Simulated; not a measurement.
# EuReO6Ba2, PBE: a self-consistent calculation at fixed positions

Program: an electronic-structure code (development build), plane waves with its own PAW datasets. The cell matches entry 1534222 of the Crystallography Open Database, at 1.026 times its volume per atom.

## Input

Lengths are in Å, energies in eV and positions fractional. Keys for the starting density, mixing and convergence are left out.

```yaml
crystal:
  lattice:
    - [0.0, 4.25528, 4.25528]
    - [4.25528, 0.0, 4.25528]
    - [4.25528, 4.25528, 0.0]
  atoms:
    - { symbol: Eu, position: [0.5, 0.5, 0.5] }
    - { symbol: Re, position: [0.0, 0.0, 0.0] }
    - { symbol: O, position: [0.75, 0.25, 0.25] }
    - { symbol: O, position: [0.25, 0.75, 0.25] }
    - { symbol: O, position: [0.25, 0.75, 0.75] }
    - { symbol: O, position: [0.75, 0.25, 0.75] }
    - { symbol: O, position: [0.25, 0.25, 0.75] }
    - { symbol: O, position: [0.75, 0.75, 0.25] }
    - { symbol: Ba, position: [0.25, 0.25, 0.25] }
    - { symbol: Ba, position: [0.75, 0.75, 0.75] }
kpoints:
  mp_grid: { grid: [4, 4, 4], shift: [0.0, 0.0, 0.0] }
magnetization:
  spin_polarized: false
scf:
  occupations: { method: fermi_dirac }
  lower_state_search: "off"
hamiltonian:
  pseudopotentials: { kind: paw }
  xc: pbe
basis:
  ecutwfc: 420
```

## Result

- Free energy: -34941.0436 eV per cell, -3494.1044 eV per atom (its zero depends on the PAW datasets)
- Energy extrapolated to zero smearing: -34940.6867 eV per cell
- Valence electrons: 88
- k-points at the start of the run: 8
- Spin: not polarised

Electrons near each atom are the smooth valence density's integral over a sphere (radii in Å: Eu 1.40, Re 1.40, O 0.95, Ba 1.40). The spheres may overlap, only waves up to 11 Å⁻¹ are summed, and the values aren't ionic charges.

| Atom | Electrons |
|---|---|
| Eu 1 | 15.41 |
| Re 2 | 13.49 |
| O 3 | 5.64 |
| O 4 | 5.64 |
| O 5 | 5.64 |
| O 6 | 5.64 |
| O 7 | 5.64 |
| O 8 | 5.64 |
| Ba 9 | 7.34 |
| Ba 10 | 7.34 |

Long-wave Fourier components of the smooth valence density, as its integral over the cell times exp(-iG·r), in electrons:

| h k l | d, Å | Re | Im |
|---|---|---|---|
| 0 0 1 | 4.914 | -1.75 | 0.00 |
| 0 1 0 | 4.914 | -1.75 | 0.00 |
| 1 0 0 | 4.914 | -1.75 | 0.00 |
| 1 1 1 | 4.914 | -1.75 | 0.00 |
| 0 1 1 | 4.255 | 22.4 | 0.00 |
| 1 0 1 | 4.255 | 22.4 | 0.00 |
| 1 1 0 | 4.255 | 22.4 | 0.00 |
| 0 1 -1 | 3.009 | 15.5 | 0.00 |
| 1 0 -1 | 3.009 | 15.5 | 0.00 |
| 1 1 2 | 3.009 | 15.5 | 0.00 |
| 1 2 1 | 3.009 | 15.5 | 0.00 |
| 1 -1 0 | 3.009 | 15.5 | 0.00 |
| 2 1 1 | 3.009 | 15.5 | 0.00 |
| 0 1 2 | 2.566 | -1.46 | 0.00 |

This state isn't known to be the ground state.
